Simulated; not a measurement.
# Er4P8Cu4, r2SCAN: a self-consistent calculation at fixed positions

Program: an electronic-structure code (development build), plane waves with its own PAW datasets. The cell is disordered. It was generated, and needn't be a real material.

## Input

Lengths are in Å, energies in eV and positions fractional. Keys for the starting density, mixing and convergence are left out.

```yaml
crystal:
  lattice:
    - [6.423922, -0.550388, 0.5768]
    - [-0.261861, 6.021479, 0.807542]
    - [-0.256005, 0.386801, 7.055556]
  atoms:
    - { symbol: Er, position: [0.165168, 0.468133, 0.341115] }
    - { symbol: Er, position: [0.723011, 0.102436, 0.812757] }
    - { symbol: Er, position: [0.237434, 0.000631, 0.238514] }
    - { symbol: Er, position: [0.175959, 0.755577, 0.712681] }
    - { symbol: P, position: [0.991197, 0.730275, 0.065435] }
    - { symbol: P, position: [0.161522, 0.30224, 0.774021] }
    - { symbol: P, position: [0.843505, 0.492093, 0.908936] }
    - { symbol: P, position: [0.392183, 0.144827, 0.54622] }
    - { symbol: Cu, position: [0.877059, 0.734676, 0.44795] }
    - { symbol: Cu, position: [0.596275, 0.672407, 0.729887] }
    - { symbol: Cu, position: [0.845476, 0.168673, 0.180053] }
    - { symbol: Cu, position: [0.56954, 0.495481, 0.440051] }
    - { symbol: P, position: [0.541738, 0.350095, 0.156748] }
    - { symbol: P, position: [0.948125, 0.086284, 0.497673] }
    - { symbol: P, position: [0.687622, 0.796555, 0.175652] }
    - { symbol: P, position: [0.425382, 0.781825, 0.996559] }
kpoints:
  mp_grid: { grid: [3, 3, 3], shift: [0.5, 0.0, 0.0] }
magnetization:
  spin_polarized: false
scf:
  occupations: { method: fermi_dirac }
  lower_state_search: standard
hamiltonian:
  pseudopotentials: { kind: paw }
  xc: r2scan
basis:
  ecutwfc: 500
```

## Result

- Free energy: -80988.4872 eV per cell, -5061.7805 eV per atom (its zero depends on the PAW datasets)
- Energy extrapolated to zero smearing: -80987.8133 eV per cell
- Valence electrons: 204
- k-points at the start of the run: 14
- Spin: not polarised

Electrons near each atom are the smooth valence density's integral over a sphere (radii in Å: Er 1.40, P 1.39, Cu 1.40). The spheres may overlap, only waves up to 11 Å⁻¹ are summed, and the values aren't ionic charges.

| Atom | Electrons |
|---|---|
| Er 1 | 20.26 |
| Er 2 | 20.15 |
| Er 3 | 20.25 |
| Er 4 | 20.29 |
| P 5 | 5.09 |
| P 6 | 4.35 |
| P 7 | 4.91 |
| P 8 | 4.69 |
| Cu 9 | 18.98 |
| Cu 10 | 18.67 |
| Cu 11 | 18.85 |
| Cu 12 | 18.91 |
| P 13 | 4.58 |
| P 14 | 4.85 |
| P 15 | 5.01 |
| P 16 | 4.92 |

Long-wave Fourier components of the smooth valence density, as its integral over the cell times exp(-iG·r), in electrons:

| h k l | d, Å | Re | Im |
|---|---|---|---|
| 0 0 1 | 6.926 | -26.7 | -10.8 |
| 1 0 0 | 6.414 | 9.16 | 11.7 |
| 0 1 0 | 5.924 | -2.59 | 20.2 |
| 0 1 1 | 5.011 | 2.07 | -19.2 |
| 1 0 1 | 4.884 | -17.6 | -12.4 |
| 1 -1 0 | 4.655 | 3.49 | 2.41 |
| 1 0 -1 | 4.546 | 16.2 | 28.0 |
| 0 1 -1 | 4.122 | 56.7 | -21.0 |
| 1 1 0 | 4.101 | 25.4 | 3.00 |
| 1 -1 -1 | 4.059 | -20.4 | 30.9 |
| 1 1 1 | 3.847 | 1.96 | 1.13 |
| 1 -1 1 | 3.694 | -37.5 | 6.50 |
| 0 0 2 | 3.463 | -44.0 | 16.4 |
| 0 1 2 | 3.282 | -23.0 | -20.9 |

This state isn't known to be the ground state.
